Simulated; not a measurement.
# Sr4Zn4As6, r2SCAN: a self-consistent calculation at fixed positions

Program: an electronic-structure code (development build), plane waves with its own PAW datasets. The cell is strained, with displaced atoms. It was generated, and needn't be a real material.

## Input

Lengths are in Å, energies in eV and positions fractional. Keys for the starting density, mixing and convergence are left out.

```yaml
crystal:
  lattice:
    - [0.029384, 4.355745, -0.02017]
    - [8.060683, -2.122162, 0.044336]
    - [-1.05549, 2.216242, -9.596039]
  atoms:
    - { symbol: Sr, position: [0.249471, 0.861234, 0.325084] }
    - { symbol: Sr, position: [0.717168, 0.118337, 0.633137] }
    - { symbol: Sr, position: [0.336016, 0.745314, 0.970124] }
    - { symbol: Sr, position: [0.558754, 0.257873, 0.022589] }
    - { symbol: Zn, position: [0.984331, 0.755101, 0.678888] }
    - { symbol: Zn, position: [0.943879, 0.228935, 0.288493] }
    - { symbol: Zn, position: [0.531478, 0.489119, 0.644579] }
    - { symbol: Zn, position: [0.637931, 0.522463, 0.335586] }
    - { symbol: As, position: [0.098017, 0.015865, 0.874029] }
    - { symbol: As, position: [0.943338, 0.938674, 0.137145] }
    - { symbol: As, position: [0.159335, 0.499465, 0.201889] }
    - { symbol: As, position: [0.892917, 0.501851, 0.798726] }
    - { symbol: As, position: [0.277098, 0.255407, 0.498364] }
    - { symbol: As, position: [0.57605, 0.764821, 0.568596] }
kpoints:
  mp_grid: { grid: [4, 3, 2], shift: [0.5, 0.0, 0.5] }
magnetization:
  spin_polarized: false
scf:
  occupations: { method: fermi_dirac, width: 0.021 }
  lower_state_search: "off"
hamiltonian:
  pseudopotentials: { kind: paw }
  xc: r2scan
basis:
  ecutwfc: 500
```

## Result

- Free energy: -56720.4649 eV per cell, -4051.4618 eV per atom (its zero depends on the PAW datasets)
- Energy extrapolated to zero smearing: -56720.4649 eV per cell
- Valence electrons: 178
- k-points at the start of the run: 12
- Spin: not polarised

Electrons near each atom are the smooth valence density's integral over a sphere (radii in Å: Sr 1.40, Zn 1.40, As 1.40). The spheres may overlap, only waves up to 11 Å⁻¹ are summed, and the values aren't ionic charges.

| Atom | Electrons |
|---|---|
| Sr 1 | 8.11 |
| Sr 2 | 8.18 |
| Sr 3 | 8.11 |
| Sr 4 | 8.03 |
| Zn 5 | 11.44 |
| Zn 6 | 11.15 |
| Zn 7 | 11.40 |
| Zn 8 | 11.15 |
| As 9 | 14.09 |
| As 10 | 14.20 |
| As 11 | 14.26 |
| As 12 | 14.20 |
| As 13 | 14.20 |
| As 14 | 14.31 |

Long-wave Fourier components of the smooth valence density, as its integral over the cell times exp(-iG·r), in electrons:

| h k l | d, Å | Re | Im |
|---|---|---|---|
| 0 0 1 | 9.581 | -12.4 | 2.72 |
| 0 1 0 | 8.021 | -9.62 | 5.61 |
| 0 1 -1 | 6.532 | 26.3 | 2.17 |
| 0 1 1 | 5.829 | 0.99 | 2.09 |
| 0 0 2 | 4.790 | -16.3 | -13.8 |
| 0 1 -2 | 4.339 | 7.89 | -5.72 |
| 1 0 0 | 4.138 | 16.9 | -1.36 |
| 1 -1 1 | 4.125 | 6.13 | -7.16 |
| 1 0 1 | 4.102 | 12.5 | -12.8 |
| 1 -1 0 | 4.058 | 21.6 | -6.29 |
| 0 2 0 | 4.011 | 7.57 | 5.59 |
| 0 1 2 | 3.919 | 33.1 | -5.47 |
| 0 2 -1 | 3.861 | 16.2 | 5.23 |
| 1 -1 2 | 3.567 | 34.7 | -6.31 |

This state isn't known to be the ground state.
